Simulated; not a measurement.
# W2Pr2Ge2, PBE +U with spin-orbit coupling: a self-consistent calculation at fixed positions

Program: an electronic-structure code (development build), plane waves with its own PAW datasets. The cell is a known structure type with other elements put in, at an estimated volume. It was generated, and needn't be a real material.

## Input

Lengths are in Å, energies in eV and positions fractional. Keys for the starting density, mixing and convergence are left out.

```yaml
crystal:
  lattice:
    - [4.20359, 0.0, 0.0]
    - [0.0, 4.20359, 0.0]
    - [0.0, 0.0, 8.037565]
  atoms:
    - { symbol: W, position: [0.75, 0.25, 0.0] }
    - { symbol: W, position: [0.25, 0.75, 0.0] }
    - { symbol: Pr, position: [0.25, 0.25, 0.65] }
    - { symbol: Pr, position: [0.75, 0.75, 0.35] }
    - { symbol: Ge, position: [0.25, 0.25, 0.222] }
    - { symbol: Ge, position: [0.75, 0.75, 0.778] }
kpoints:
  mp_grid: { grid: [4, 4, 3], shift: [0.0, 0.0, 0.5] }
magnetization:
  noncollinear: true
  spin_orbit: true
scf:
  occupations: { method: fermi_dirac, width: 0.0104 }
hamiltonian:
  pseudopotentials: { kind: paw_fr }
  xc: pbe
  hubbard:
    projectors: all-electron-ortho-atomic
    sites: [{ species: W, l: d, u_eff: 5.04 }]
basis:
  ecutwfc: 420
```

## Result

- Free energy: -43279.8300 eV per cell, -7213.3050 eV per atom (its zero depends on the PAW datasets)
- Energy extrapolated to zero smearing: -43279.8189 eV per cell
- Valence electrons: 82
- k-points at the start of the run: 12
- Spin: spinor wavefunctions, with every site's spin moment under 0.01 μB

Electrons near each atom are the smooth valence density's integral over a sphere (radii in Å: W 1.40, Pr 1.40, Ge 1.40). The spheres may overlap, only waves up to 11 Å⁻¹ are summed, and the values aren't ionic charges.

| Atom | Electrons |
|---|---|
| W 1 | 12.22 |
| W 2 | 12.22 |
| Pr 3 | 10.43 |
| Pr 4 | 10.43 |
| Ge 5 | 13.11 |
| Ge 6 | 13.11 |

Eigenvalues of the Hubbard occupation matrices (spin and orbital together):

- W 1 5d: 0.23 0.23 0.31 0.31 0.34 0.34 0.75 0.75 0.77 0.77
- W 2 5d: 0.23 0.23 0.31 0.31 0.34 0.34 0.75 0.75 0.77 0.77

Long-wave Fourier components of the smooth valence density, as its integral over the cell times exp(-iG·r), in electrons:

| h k l | d, Å | Re | Im |
|---|---|---|---|
| 0 0 1 | 8.038 | 16.6 | 0.00 |
| 0 0 2 | 4.019 | -6.90 | 0.00 |
| 0 1 1 | 3.725 | -9.57 | 0.00 |
| 0 1 -1 | 3.725 | 9.57 | 0.00 |
| 1 0 1 | 3.725 | -9.57 | 0.00 |
| 1 0 -1 | 3.725 | 9.57 | 0.00 |
| 1 1 0 | 2.972 | -15.7 | 0.00 |
| 1 -1 0 | 2.972 | 15.7 | 0.00 |
| 0 1 2 | 2.905 | -16.5 | 0.00 |
| 0 1 -2 | 2.905 | 16.5 | 0.00 |
| 1 0 2 | 2.905 | -16.5 | 0.00 |
| 1 0 -2 | 2.905 | 16.5 | 0.00 |
| 1 1 1 | 2.788 | 15.9 | 0.00 |
| 1 1 -1 | 2.788 | 15.9 | 0.00 |

A later search on this cell and these settings reached a state 374 meV per atom lower, so the state above isn't the ground state. An open f shell has many self-consistent states, and a run often ends in a higher one.
